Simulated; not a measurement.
# Na2Sc2Se4, PBE: a self-consistent calculation at fixed positions

Program: an electronic-structure code (development build), plane waves with its own PAW datasets. The cell is strained, with displaced atoms. It was generated, and needn't be a real material.

## Input

Lengths are in Å, energies in eV and positions fractional. Keys for the starting density, mixing and convergence are left out.

```yaml
crystal:
  lattice:
    - [5.851161, 3.282324, -0.094693]
    - [-1.994998, 3.359592, -0.003432]
    - [-0.058063, -2.280228, 6.844593]
  atoms:
    - { symbol: Na, position: [0.011186, 0.022174, 0.997297] }
    - { symbol: Na, position: [0.49829, 0.53188, 0.004862] }
    - { symbol: Sc, position: [0.242076, 0.762395, 0.487111] }
    - { symbol: Sc, position: [0.721113, 0.224335, 0.507152] }
    - { symbol: Se, position: [0.132394, 0.361098, 0.731933] }
    - { symbol: Se, position: [0.615595, 0.859854, 0.728316] }
    - { symbol: Se, position: [0.381542, 0.164381, 0.300678] }
    - { symbol: Se, position: [0.882191, 0.630125, 0.290988] }
kpoints:
  mp_grid: { grid: [3, 5, 3], shift: [0.5, 0.0, 0.0] }
magnetization:
  spin_polarized: false
scf:
  occupations: { method: fermi_dirac }
  lower_state_search: "off"
hamiltonian:
  pseudopotentials: { kind: paw }
  xc: pbe
basis:
  ecutwfc: 420
```

## Result

- Free energy: -29132.9368 eV per cell, -3641.6171 eV per atom (its zero depends on the PAW datasets)
- Energy extrapolated to zero smearing: -29132.9367 eV per cell
- Valence electrons: 104
- k-points at the start of the run: 23
- Spin: not polarised

Electrons near each atom are the smooth valence density's integral over a sphere (radii in Å: Na 1.40, Sc 1.40, Se 1.40). The spheres may overlap, only waves up to 11 Å⁻¹ are summed, and the values aren't ionic charges.

| Atom | Electrons |
|---|---|
| Na 1 | 8.28 |
| Na 2 | 8.29 |
| Sc 3 | 9.61 |
| Sc 4 | 9.58 |
| Se 5 | 15.12 |
| Se 6 | 15.18 |
| Se 7 | 15.28 |
| Se 8 | 15.16 |

Long-wave Fourier components of the smooth valence density, as its integral over the cell times exp(-iG·r), in electrons:

| h k l | d, Å | Re | Im |
|---|---|---|---|
| 0 0 1 | 6.825 | -14.6 | 0.62 |
| 1 0 0 | 6.587 | -2.25 | -1.96 |
| 1 0 -1 | 5.261 | 1.92 | 0.91 |
| 1 0 1 | 4.348 | 2.12 | -0.94 |
| 0 1 -1 | 3.758 | -1.30 | -1.25 |
| 0 1 0 | 3.753 | -0.36 | -1.04 |
| 0 0 2 | 3.413 | -15.1 | 7.34 |
| 1 -1 0 | 3.372 | 4.29 | 1.04 |
| 1 1 -1 | 3.304 | 3.63 | -4.34 |
| 1 0 -2 | 3.295 | -3.47 | -0.71 |
| 2 0 0 | 3.294 | 3.00 | -3.85 |
| 1 -1 1 | 3.225 | -18.6 | 6.51 |
| 2 0 -1 | 3.213 | -18.8 | 0.05 |
| 1 1 0 | 3.160 | -18.6 | 1.24 |

This state isn't known to be the ground state.
